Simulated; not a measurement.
# Au2TlLu, a composed functional: a self-consistent calculation at fixed positions

Program: an electronic-structure code (development build), plane waves with its own PAW datasets. The cell is a known structure type with other elements put in, then strained and with its atoms displaced. It was generated, and needn't be a real material.

## Input

Lengths are in Å, energies in eV and positions fractional. Keys for the starting density, mixing and convergence are left out.

```yaml
crystal:
  lattice:
    - [0.030668, 3.43467, 3.484929]
    - [3.498477, 0.002663, 3.512934]
    - [3.484051, 3.448249, 0.017089]
  atoms:
    - { symbol: Au, position: [0.244159, 0.266042, 0.254191] }
    - { symbol: Au, position: [0.741308, 0.748736, 0.753896] }
    - { symbol: Tl, position: [0.998277, 0.008259, 0.993623] }
    - { symbol: Lu, position: [0.511225, 0.523447, 0.501683] }
kpoints:
  mp_grid: { grid: [5, 5, 5], shift: [0.0, 0.0, 0.0] }
magnetization:
  spin_polarized: false
scf:
  occupations: { method: fermi_dirac, width: 0.041 }
  lower_state_search: "off"
hamiltonian:
  pseudopotentials: { kind: paw }
  xc: { exchange: r2scan, correlation: pbe }
basis:
  ecutwfc: 500
```

## Result

- Free energy: -52523.6766 eV per cell, -13130.9191 eV per atom (its zero depends on the PAW datasets)
- Energy extrapolated to zero smearing: -52523.6738 eV per cell
- Valence electrons: 76
- k-points at the start of the run: 63
- Spin: not polarised

Electrons near each atom are the smooth valence density's integral over a sphere (radii in Å: Au 1.40, Tl 1.40, Lu 1.40). The spheres may overlap, only waves up to 11 Å⁻¹ are summed, and the values aren't ionic charges.

| Atom | Electrons |
|---|---|
| Au 1 | 17.92 |
| Au 2 | 17.93 |
| Tl 3 | 11.37 |
| Lu 4 | 22.82 |

Long-wave Fourier components of the smooth valence density, as its integral over the cell times exp(-iG·r), in electrons:

| h k l | d, Å | Re | Im |
|---|---|---|---|
| 1 1 1 | 4.024 | -8.44 | 4.44 |
| 0 1 0 | 4.020 | -12.2 | 2.52 |
| 0 0 1 | 3.998 | -10.8 | 0.56 |
| 1 0 0 | 3.978 | -11.0 | 1.48 |
| 1 1 0 | 3.490 | -0.28 | -4.37 |
| 0 1 1 | 3.476 | -0.01 | -1.14 |
| 1 0 1 | 3.440 | 0.07 | -1.65 |
| 1 2 1 | 2.479 | 38.6 | -7.19 |
| 0 1 -1 | 2.454 | 39.2 | -2.92 |
| 1 1 2 | 2.451 | 38.8 | -4.29 |
| 1 0 -1 | 2.447 | 39.2 | 0.31 |
| 2 1 1 | 2.446 | 38.5 | -3.95 |
| 1 -1 0 | 2.439 | 38.9 | 3.22 |
| 1 2 0 | 2.110 | -6.35 | 4.28 |

This state isn't known to be the ground state.
